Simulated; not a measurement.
# Ga4Cl4Te4, a composed functional +U: a self-consistent calculation at fixed positions

Program: an electronic-structure code (development build), plane waves with its own PAW datasets. The cell is strained, with displaced atoms. It was generated, and needn't be a real material.

## Input

Lengths are in Å, energies in eV and positions fractional. Keys for the starting density, mixing and convergence are left out.

```yaml
crystal:
  lattice:
    - [5.616101, 0.044245, -0.038567]
    - [0.109373, 14.291755, 0.128811]
    - [-0.026902, 0.036348, 4.073655]
  atoms:
    - { symbol: Ga, position: [0.000158, 0.307457, 0.041741] }
    - { symbol: Ga, position: [0.994056, 0.685634, 0.005469] }
    - { symbol: Ga, position: [0.476369, 0.176886, 0.517837] }
    - { symbol: Ga, position: [0.489137, 0.815203, 0.500253] }
    - { symbol: Cl, position: [0.276451, 0.440524, 0.017968] }
    - { symbol: Cl, position: [0.729789, 0.56584, 0.008135] }
    - { symbol: Cl, position: [0.747784, 0.071942, 0.517997] }
    - { symbol: Cl, position: [0.230801, 0.914825, 0.51301] }
    - { symbol: Te, position: [0.255, 0.140378, 0.013637] }
    - { symbol: Te, position: [0.765817, 0.834732, 0.031276] }
    - { symbol: Te, position: [0.764857, 0.338351, 0.457496] }
    - { symbol: Te, position: [0.252609, 0.656702, 0.519211] }
kpoints:
  mp_grid: { grid: [3, 2, 5], shift: [0.5, 0.0, 0.0] }
magnetization:
  spin_polarized: false
scf:
  occupations: { method: fermi_dirac }
  lower_state_search: "off"
hamiltonian:
  pseudopotentials: { kind: paw }
  xc:
    exchange: { pbe: { weight: 1.0, kappa: 1.178, mu: 0.2641 } }
    correlation: pbe
  hubbard:
    projectors: all-electron-ortho-atomic
    sites: [{ species: Te, l: p, u_eff: 6.69 }]
basis:
  ecutwfc: 420
```

## Result

- Free energy: -47695.9064 eV per cell, -3974.6589 eV per atom (its zero depends on the PAW datasets)
- Energy extrapolated to zero smearing: -47695.9062 eV per cell
- Valence electrons: 144
- k-points at the start of the run: 16
- Spin: not polarised

Electrons near each atom are the smooth valence density's integral over a sphere (radii in Å: Ga 1.40, Cl 1.28, Te 1.40). The spheres may overlap, only waves up to 11 Å⁻¹ are summed, and the values aren't ionic charges.

| Atom | Electrons |
|---|---|
| Ga 1 | 12.12 |
| Ga 2 | 12.19 |
| Ga 3 | 12.30 |
| Ga 4 | 12.37 |
| Cl 5 | 6.14 |
| Cl 6 | 6.20 |
| Cl 7 | 6.30 |
| Cl 8 | 6.37 |
| Te 9 | 14.36 |
| Te 10 | 14.39 |
| Te 11 | 14.39 |
| Te 12 | 14.34 |

Eigenvalues of the Hubbard occupation matrices (for one spin):

- Te 9 5p: 0.63 0.72 0.82
- Te 10 5p: 0.66 0.70 0.86
- Te 11 5p: 0.64 0.70 0.84
- Te 12 5p: 0.64 0.67 0.85

Long-wave Fourier components of the smooth valence density, as its integral over the cell times exp(-iG·r), in electrons:

| h k l | d, Å | Re | Im |
|---|---|---|---|
| 0 1 0 | 14.289 | 1.53 | 1.97 |
| 0 2 0 | 7.144 | -38.2 | -3.19 |
| 1 0 0 | 5.615 | 1.01 | -2.00 |
| 1 1 0 | 5.254 | -15.1 | -2.00 |
| 1 -1 0 | 5.198 | -16.1 | -2.30 |
| 0 3 0 | 4.763 | -3.06 | -4.48 |
| 1 2 0 | 4.449 | -33.0 | 0.51 |
| 1 -2 0 | 4.381 | 25.9 | -5.63 |
| 0 0 1 | 4.073 | -0.05 | -6.71 |
| 0 1 1 | 3.936 | -11.3 | 2.69 |
| 0 1 -1 | 3.898 | -3.74 | -1.62 |
| 1 3 0 | 3.661 | 35.5 | 6.21 |
| 1 -3 0 | 3.604 | 38.6 | -0.61 |
| 0 4 0 | 3.572 | -35.7 | -6.70 |

This state isn't known to be the ground state.
